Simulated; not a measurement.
# ReO6CuSr2, a composed functional: a self-consistent calculation at fixed positions

Program: an electronic-structure code (development build), plane waves with its own PAW datasets. The cell is a known structure type with other elements put in, at an estimated volume. It was generated, and needn't be a real material.

## Input

Lengths are in Å, energies in eV and positions fractional. Keys for the starting density, mixing and convergence are left out.

```yaml
crystal:
  lattice:
    - [0.0, 5.54166936, 0.0]
    - [5.54166936, 0.0, 0.0]
    - [2.77083418, 2.77083418, -3.94088215]
  atoms:
    - { symbol: Re, position: [0.0, 0.0, 0.0] }
    - { symbol: O, position: [0.2466, 0.2466, 0.0] }
    - { symbol: O, position: [0.2466, 0.7534, 0.0] }
    - { symbol: O, position: [0.7534, 0.7534, 0.0] }
    - { symbol: O, position: [0.7534, 0.2466, 0.0] }
    - { symbol: Cu, position: [0.5, 0.5, 0.0] }
    - { symbol: O, position: [0.2471, 0.2471, 0.5058] }
    - { symbol: O, position: [0.7529, 0.7529, 0.4942] }
    - { symbol: Sr, position: [0.75, 0.25, 0.5] }
    - { symbol: Sr, position: [0.25, 0.75, 0.5] }
kpoints:
  mp_grid: { grid: [4, 4, 5], shift: [0.0, 0.0, 0.0] }
magnetization:
  spin_polarized: false
scf:
  occupations: { method: fermi_dirac }
  lower_state_search: "off"
hamiltonian:
  pseudopotentials: { kind: paw }
  xc: { exchange: r2scan, correlation: pbesol }
basis:
  ecutwfc: 500
```

## Result

- Free energy: -28079.2306 eV per cell, -2807.9231 eV per atom (its zero depends on the PAW datasets)
- Energy extrapolated to zero smearing: -28079.1242 eV per cell
- Valence electrons: 90
- k-points at the start of the run: 27
- Spin: not polarised

Electrons near each atom are the smooth valence density's integral over a sphere (radii in Å: Re 1.40, O 0.95, Cu 1.40, Sr 1.40). The spheres may overlap, only waves up to 11 Å⁻¹ are summed, and the values aren't ionic charges.

| Atom | Electrons |
|---|---|
| Re 1 | 14.49 |
| O 2 | 5.78 |
| O 3 | 5.78 |
| O 4 | 5.78 |
| O 5 | 5.78 |
| Cu 6 | 19.31 |
| O 7 | 5.77 |
| O 8 | 5.77 |
| Sr 9 | 8.01 |
| Sr 10 | 8.01 |

Long-wave Fourier components of the smooth valence density, as its integral over the cell times exp(-iG·r), in electrons:

| h k l | d, Å | Re | Im |
|---|---|---|---|
| 0 1 1 | 4.533 | -5.03 | 0.00 |
| 1 0 1 | 4.533 | -5.03 | 0.00 |
| 0 1 0 | 4.533 | -5.03 | 0.00 |
| 1 0 0 | 4.533 | -5.03 | 0.00 |
| 0 0 1 | 3.941 | 24.2 | 0.00 |
| 1 1 1 | 3.919 | 24.2 | 0.00 |
| 1 -1 0 | 3.919 | 24.2 | 0.00 |
| 1 1 2 | 2.779 | 21.1 | 0.00 |
| 1 -1 1 | 2.779 | 21.1 | 0.00 |
| 1 -1 -1 | 2.779 | 21.1 | 0.00 |
| 1 1 0 | 2.779 | 21.1 | 0.00 |
| 0 2 1 | 2.771 | 21.1 | 0.00 |
| 2 0 1 | 2.771 | 21.1 | 0.00 |
| 0 1 2 | 2.374 | -6.98 | 0.00 |

This state isn't known to be the ground state.
